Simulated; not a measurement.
# LaBr, PBE: a self-consistent calculation at fixed positions

Program: an electronic-structure code (development build), plane waves with its own PAW datasets. The cell is a known structure type with other elements put in, then strained and with its atoms displaced. It was generated, and needn't be a real material.

## Input

Lengths are in Å, energies in eV and positions fractional. Keys for the starting density, mixing and convergence are left out.

```yaml
crystal:
  lattice:
    - [0.032733, 3.282485, 3.199095]
    - [3.229856, -0.066882, 3.298711]
    - [3.200897, 3.353141, -0.037923]
  atoms:
    - { symbol: La, position: [0.022433, 0.982498, 0.036642] }
    - { symbol: Br, position: [0.531384, 0.505271, 0.48952] }
kpoints:
  mp_grid: { grid: [5, 5, 5], shift: [0.0, 0.5, 0.5] }
magnetization:
  spin_polarized: false
scf:
  occupations: { method: fermi_dirac }
  lower_state_search: "off"
hamiltonian:
  pseudopotentials: { kind: paw }
  xc: pbe
basis:
  ecutwfc: 420
```

## Result

- Free energy: -9035.4617 eV per cell, -4517.7309 eV per atom (its zero depends on the PAW datasets)
- Energy extrapolated to zero smearing: -9035.4250 eV per cell
- Valence electrons: 18
- k-points at the start of the run: 63
- Spin: not polarised

Electrons near each atom are the smooth valence density's integral over a sphere (radii in Å: La 1.40, Br 1.40). The spheres may overlap, only waves up to 11 Å⁻¹ are summed, and the values aren't ionic charges.

| Atom | Electrons |
|---|---|
| La 1 | 8.18 |
| Br 2 | 6.09 |

Long-wave Fourier components of the smooth valence density, as its integral over the cell times exp(-iG·r), in electrons:

| h k l | d, Å | Re | Im |
|---|---|---|---|
| 0 1 0 | 3.851 | 1.58 | 0.77 |
| 0 0 1 | 3.804 | 1.44 | -1.57 |
| 1 1 1 | 3.751 | 1.40 | -0.78 |
| 1 0 0 | 3.699 | 1.52 | 0.01 |
| 1 0 1 | 3.349 | 7.73 | -2.16 |
| 1 1 0 | 3.265 | 7.68 | -0.87 |
| 0 1 1 | 3.199 | 7.45 | -0.42 |
| 0 1 -1 | 2.388 | 4.03 | 0.68 |
| 1 1 2 | 2.315 | 3.54 | -1.25 |
| 1 -1 0 | 2.311 | 3.71 | -0.82 |
| 1 2 1 | 2.307 | 3.72 | -0.64 |
| 2 1 1 | 2.291 | 3.43 | -1.40 |
| 1 0 -1 | 2.263 | 3.51 | -0.17 |
| 1 -1 1 | 2.032 | 0.58 | -0.63 |

This state isn't known to be the ground state.
